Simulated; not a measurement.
# CdWF6, revPBE: a self-consistent calculation at fixed positions

Program: an electronic-structure code (development build), plane waves with its own PAW datasets. The cell is disordered. It was generated, and needn't be a real material.

## Input

Lengths are in Å, energies in eV and positions fractional. Keys for the starting density, mixing and convergence are left out.

```yaml
crystal:
  lattice:
    - [4.683744, 0.201182, -0.811072]
    - [0.134232, 5.328386, -0.387747]
    - [0.60827, 0.240725, 4.643165]
  atoms:
    - { symbol: Cd, position: [0.327826, 0.399342, 0.12813] }
    - { symbol: W, position: [0.105492, 0.818978, 0.629618] }
    - { symbol: F, position: [0.824551, 0.277534, 0.345858] }
    - { symbol: F, position: [0.588586, 0.070168, 0.678852] }
    - { symbol: F, position: [0.249218, 0.293312, 0.622495] }
    - { symbol: F, position: [0.869673, 0.311735, 0.759953] }
    - { symbol: F, position: [0.468591, 0.901042, 0.200959] }
    - { symbol: F, position: [0.626842, 0.568629, 0.55825] }
kpoints:
  mp_grid: { grid: [4, 4, 4], shift: [0.0, 0.0, 0.5] }
magnetization:
  spin_polarized: false
scf:
  occupations: { method: methfessel_paxton, width: 0.0517 }
  lower_state_search: "off"
hamiltonian:
  pseudopotentials: { kind: paw }
  xc: revpbe
basis:
  ecutwfc: 420
```

## Result

- Free energy: -23495.4899 eV per cell, -2936.9362 eV per atom (its zero depends on the PAW datasets)
- Energy extrapolated to zero smearing: -23495.4898 eV per cell
- Valence electrons: 76
- k-points at the start of the run: 32
- Spin: not polarised

Electrons near each atom are the smooth valence density's integral over a sphere (radii in Å: Cd 1.40, W 1.40, F 0.96). The spheres may overlap, only waves up to 11 Å⁻¹ are summed, and the values aren't ionic charges.

| Atom | Electrons |
|---|---|
| Cd 1 | 18.29 |
| W 2 | 11.37 |
| F 3 | 6.55 |
| F 4 | 6.52 |
| F 5 | 6.60 |
| F 6 | 6.52 |
| F 7 | 6.54 |
| F 8 | 6.54 |

Long-wave Fourier components of the smooth valence density, as its integral over the cell times exp(-iG·r), in electrons:

| h k l | d, Å | Re | Im |
|---|---|---|---|
| 0 1 0 | 5.327 | -9.34 | -15.3 |
| 1 0 0 | 4.739 | -8.73 | -10.2 |
| 0 0 1 | 4.685 | -9.87 | 2.68 |
| 1 1 0 | 3.688 | 1.75 | 6.40 |
| 0 1 -1 | 3.543 | -2.34 | -11.3 |
| 0 1 1 | 3.493 | -7.41 | 2.50 |
| 1 -1 0 | 3.410 | 0.02 | 4.93 |
| 1 0 -1 | 3.396 | 0.68 | -20.2 |
| 1 0 1 | 3.271 | -12.6 | 1.18 |
| 1 1 -1 | 2.955 | -8.00 | 6.45 |
| 1 1 1 | 2.844 | -3.20 | 11.1 |
| 1 -1 -1 | 2.781 | -5.17 | 13.5 |
| 1 -1 1 | 2.734 | 13.0 | 3.63 |
| 0 2 0 | 2.663 | -4.82 | 21.4 |

This state isn't known to be the ground state.
